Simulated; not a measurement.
# Au10Co4, r2SCAN: a self-consistent calculation at fixed positions

Program: an electronic-structure code (development build), plane waves with its own PAW datasets. The cell is a known structure type with other elements put in, then strained and with its atoms displaced. It was generated, and needn't be a real material.

## Input

Lengths are in Å, energies in eV and positions fractional. Keys for the starting density, mixing and convergence are left out.

```yaml
crystal:
  lattice:
    - [8.989405, -0.164143, -0.001146]
    - [-0.070638, 3.90401, 0.01374]
    - [-0.834787, 0.037547, 6.355834]
  atoms:
    - { symbol: Au, position: [0.473597, 0.085428, 0.266517] }
    - { symbol: Au, position: [0.895208, 0.461549, 0.244682] }
    - { symbol: Co, position: [0.540555, 0.423931, 0.042378] }
    - { symbol: Au, position: [0.573884, 0.913352, 0.753641] }
    - { symbol: Au, position: [0.233645, 0.506072, 0.127579] }
    - { symbol: Co, position: [0.997747, 0.919449, 0.998017] }
    - { symbol: Au, position: [0.277643, 0.98943, 0.884879] }
    - { symbol: Au, position: [0.043306, 0.400701, 0.646016] }
    - { symbol: Au, position: [0.735347, 0.034715, 0.143317] }
    - { symbol: Co, position: [0.614, 0.52539, 0.435123] }
    - { symbol: Co, position: [0.179461, 0.962956, 0.426885] }
    - { symbol: Au, position: [0.383521, 0.442787, 0.60315] }
    - { symbol: Au, position: [0.834893, 0.955702, 0.58964] }
    - { symbol: Au, position: [0.777386, 0.417057, 0.814507] }
kpoints:
  mp_grid: { grid: [2, 5, 3], shift: [0.0, 0.0, 0.5] }
magnetization:
  spin_polarized: false
scf:
  occupations: { method: fermi_dirac }
  lower_state_search: "off"
hamiltonian:
  pseudopotentials: { kind: paw }
  xc: r2scan
basis:
  ecutwfc: 500
```

## Result

- Free energy: -152148.3571 eV per cell, -10867.7398 eV per atom (its zero depends on the PAW datasets)
- Energy extrapolated to zero smearing: -152148.0092 eV per cell
- Valence electrons: 258
- k-points at the start of the run: 16
- Spin: not polarised

Electrons near each atom are the smooth valence density's integral over a sphere (radii in Å: Au 1.40, Co 1.39). The spheres may overlap, only waves up to 11 Å⁻¹ are summed, and the values aren't ionic charges.

| Atom | Electrons |
|---|---|
| Au 1 | 18.36 |
| Au 2 | 18.25 |
| Co 3 | 17.24 |
| Au 4 | 18.15 |
| Au 5 | 17.97 |
| Co 6 | 16.32 |
| Au 7 | 18.02 |
| Au 8 | 17.95 |
| Au 9 | 18.49 |
| Co 10 | 16.85 |
| Co 11 | 16.18 |
| Au 12 | 17.99 |
| Au 13 | 18.19 |
| Au 14 | 18.26 |

Long-wave Fourier components of the smooth valence density, as its integral over the cell times exp(-iG·r), in electrons:

| h k l | d, Å | Re | Im |
|---|---|---|---|
| 1 0 0 | 8.909 | -11.1 | 14.9 |
| 0 0 1 | 6.356 | 5.10 | -0.01 |
| 1 0 -1 | 5.525 | 1.51 | -4.06 |
| 1 0 1 | 4.882 | -1.62 | 5.03 |
| 2 0 0 | 4.454 | -3.42 | -0.47 |
| 0 1 0 | 3.902 | 0.41 | -15.4 |
| 2 0 -1 | 3.893 | -1.56 | 2.30 |
| 1 -1 0 | 3.621 | 3.02 | -11.5 |
| 1 1 0 | 3.529 | 9.28 | 2.90 |
| 2 0 1 | 3.443 | -7.57 | -0.34 |
| 0 1 1 | 3.336 | 3.48 | 2.48 |
| 0 1 -1 | 3.315 | 14.3 | -5.45 |
| 1 -1 -1 | 3.230 | 1.82 | -16.5 |
| 0 0 2 | 3.178 | -0.46 | -22.3 |

This state isn't known to be the ground state.
